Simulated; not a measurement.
# Fe4O8H4, a composed functional: a self-consistent calculation at fixed positions

Program: an electronic-structure code (development build), plane waves with its own PAW datasets. The cell matches entry 2211652 of the Crystallography Open Database, at 1.003 times its volume per atom.

## Input

Lengths are in Å, energies in eV and positions fractional. Keys for the starting density, mixing and convergence are left out.

```yaml
crystal:
  lattice:
    - [4.60288227, 0.0, 0.0]
    - [0.0, 9.96178287, 0.0]
    - [0.0, 0.0, 3.02107008]
  atoms:
    - { symbol: Fe, position: [0.04893, 0.85366, 0.25] }
    - { symbol: Fe, position: [0.95107, 0.14634, 0.75] }
    - { symbol: Fe, position: [0.54893, 0.64634, 0.75] }
    - { symbol: Fe, position: [0.45107, 0.35366, 0.25] }
    - { symbol: O, position: [0.7057, 0.19914, 0.25] }
    - { symbol: O, position: [0.2943, 0.80086, 0.75] }
    - { symbol: O, position: [0.2057, 0.30086, 0.75] }
    - { symbol: O, position: [0.7943, 0.69914, 0.25] }
    - { symbol: O, position: [0.1987, 0.05298, 0.25] }
    - { symbol: O, position: [0.8013, 0.94702, 0.75] }
    - { symbol: O, position: [0.6987, 0.44702, 0.75] }
    - { symbol: O, position: [0.3013, 0.55298, 0.25] }
    - { symbol: H, position: [0.379, 0.082, 0.25] }
    - { symbol: H, position: [0.621, 0.918, 0.75] }
    - { symbol: H, position: [0.879, 0.418, 0.75] }
    - { symbol: H, position: [0.121, 0.582, 0.25] }
kpoints:
  mp_grid: { grid: [4, 2, 6], shift: [0.0, 0.5, 0.5] }
magnetization:
  spin_polarized: false
scf:
  occupations: { method: fermi_dirac, width: 0.0593 }
  lower_state_search: "off"
hamiltonian:
  pseudopotentials: { kind: paw }
  xc: { exchange: { b88: 0.71, slater: 0.29 }, correlation: lyp }
basis:
  ecutwfc: 420
```

## Result

- Free energy: -22405.8848 eV per cell, -1400.3678 eV per atom (its zero depends on the PAW datasets)
- Energy extrapolated to zero smearing: -22405.7926 eV per cell
- Valence electrons: 116
- k-points at the start of the run: 9
- Spin: not polarised

Electrons near each atom are the smooth valence density's integral over a sphere (radii in Å: Fe 1.40, O 0.95, H 0.66). The spheres may overlap, only waves up to 11 Å⁻¹ are summed, and the values aren't ionic charges.

| Atom | Electrons |
|---|---|
| Fe 1 | 16.07 |
| Fe 2 | 16.07 |
| Fe 3 | 16.07 |
| Fe 4 | 16.07 |
| O 5 | 5.61 |
| O 6 | 5.61 |
| O 7 | 5.61 |
| O 8 | 5.61 |
| O 9 | 5.91 |
| O 10 | 5.91 |
| O 11 | 5.91 |
| O 12 | 5.91 |
| H 13 | 1.32 |
| H 14 | 1.32 |
| H 15 | 1.32 |
| H 16 | 1.32 |

Long-wave Fourier components of the smooth valence density, as its integral over the cell times exp(-iG·r), in electrons:

| h k l | d, Å | Re | Im |
|---|---|---|---|
| 0 2 0 | 4.981 | -13.5 | 0.00 |
| 1 1 0 | 4.178 | 33.0 | 0.00 |
| 1 -1 0 | 4.178 | 33.0 | 0.00 |
| 1 2 0 | 3.381 | 12.3 | 0.00 |
| 1 -2 0 | 3.381 | -12.3 | 0.00 |
| 1 3 0 | 2.693 | -31.1 | 0.00 |
| 1 -3 0 | 2.693 | -31.1 | 0.00 |
| 0 2 1 | 2.583 | 19.0 | 0.00 |
| 0 2 -1 | 2.583 | -19.0 | 0.00 |
| 1 0 1 | 2.526 | -13.5 | 0.00 |
| 1 0 -1 | 2.526 | 13.5 | 0.00 |
| 0 4 0 | 2.490 | -27.4 | 0.00 |
| 1 1 1 | 2.448 | 33.1 | 0.00 |
| 1 1 -1 | 2.448 | -33.1 | 0.00 |

This state isn't known to be the ground state.
